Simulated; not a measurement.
# Ta2O5, a composed functional: a self-consistent calculation at fixed positions

Program: an electronic-structure code (development build), plane waves with its own PAW datasets. The cell is strained, with displaced atoms. It was generated, and needn't be a real material.

## Input

Lengths are in Å, energies in eV and positions fractional. Keys for the starting density, mixing and convergence are left out.

```yaml
crystal:
  lattice:
    - [2.65294582, 2.37266805, 0.0080151]
    - [2.60982176, -2.32471591, -0.04454842]
    - [1.88024249, -0.04542206, -5.72425328]
  atoms:
    - { symbol: Ta, position: [0.24464021, 0.22501005, 0.74325992] }
    - { symbol: Ta, position: [0.77427769, 0.78212784, 0.26624096] }
    - { symbol: O, position: [0.33353833, 0.04153712, 0.06444519] }
    - { symbol: O, position: [0.97345743, 0.65322588, 0.93779308] }
    - { symbol: O, position: [0.75529257, 0.40983391, 0.66359091] }
    - { symbol: O, position: [0.61835055, 0.20573176, 0.31487376] }
    - { symbol: O, position: [0.2143675, 0.81167949, 0.49350904] }
kpoints:
  mp_grid: { grid: [5, 5, 3], shift: [0.0, 0.0, 0.5] }
magnetization:
  spin_polarized: false
scf:
  occupations: { method: fermi_dirac }
  lower_state_search: "off"
hamiltonian:
  pseudopotentials: { kind: paw }
  xc: { exchange: rpbe, correlation: pbe }
basis:
  ecutwfc: 420
```

## Result

- Free energy: -22735.9536 eV per cell, -3247.9934 eV per atom (its zero depends on the PAW datasets)
- Energy extrapolated to zero smearing: -22735.9534 eV per cell
- Valence electrons: 56
- k-points at the start of the run: 38
- Spin: not polarised

Electrons near each atom are the smooth valence density's integral over a sphere (radii in Å: Ta 1.40, O 0.95). The spheres may overlap, only waves up to 11 Å⁻¹ are summed, and the values aren't ionic charges.

| Atom | Electrons |
|---|---|
| Ta 1 | 11.66 |
| Ta 2 | 12.40 |
| O 3 | 5.79 |
| O 4 | 5.74 |
| O 5 | 5.89 |
| O 6 | 6.16 |
| O 7 | 5.76 |

Long-wave Fourier components of the smooth valence density, as its integral over the cell times exp(-iG·r), in electrons:

| h k l | d, Å | Re | Im |
|---|---|---|---|
| 0 0 1 | 5.710 | -1.76 | -0.60 |
| 1 0 0 | 3.461 | 1.42 | -0.04 |
| 0 1 0 | 3.378 | 3.56 | -0.05 |
| 1 0 1 | 3.272 | 13.0 | 2.60 |
| 0 1 1 | 3.257 | 11.2 | -7.09 |
| 0 0 2 | 2.855 | -6.51 | 0.32 |
| 1 0 -1 | 2.723 | -6.55 | -7.04 |
| 0 1 -1 | 2.650 | -6.46 | 7.65 |
| 1 1 1 | 2.611 | -3.51 | 0.68 |
| 1 1 0 | 2.494 | -7.54 | 0.37 |
| 0 1 2 | 2.483 | -2.43 | 8.76 |
| 1 0 2 | 2.464 | 0.60 | -7.25 |
| 1 -1 0 | 2.348 | -1.53 | -14.4 |
| 1 1 2 | 2.271 | -2.61 | -2.56 |

This state isn't known to be the ground state.
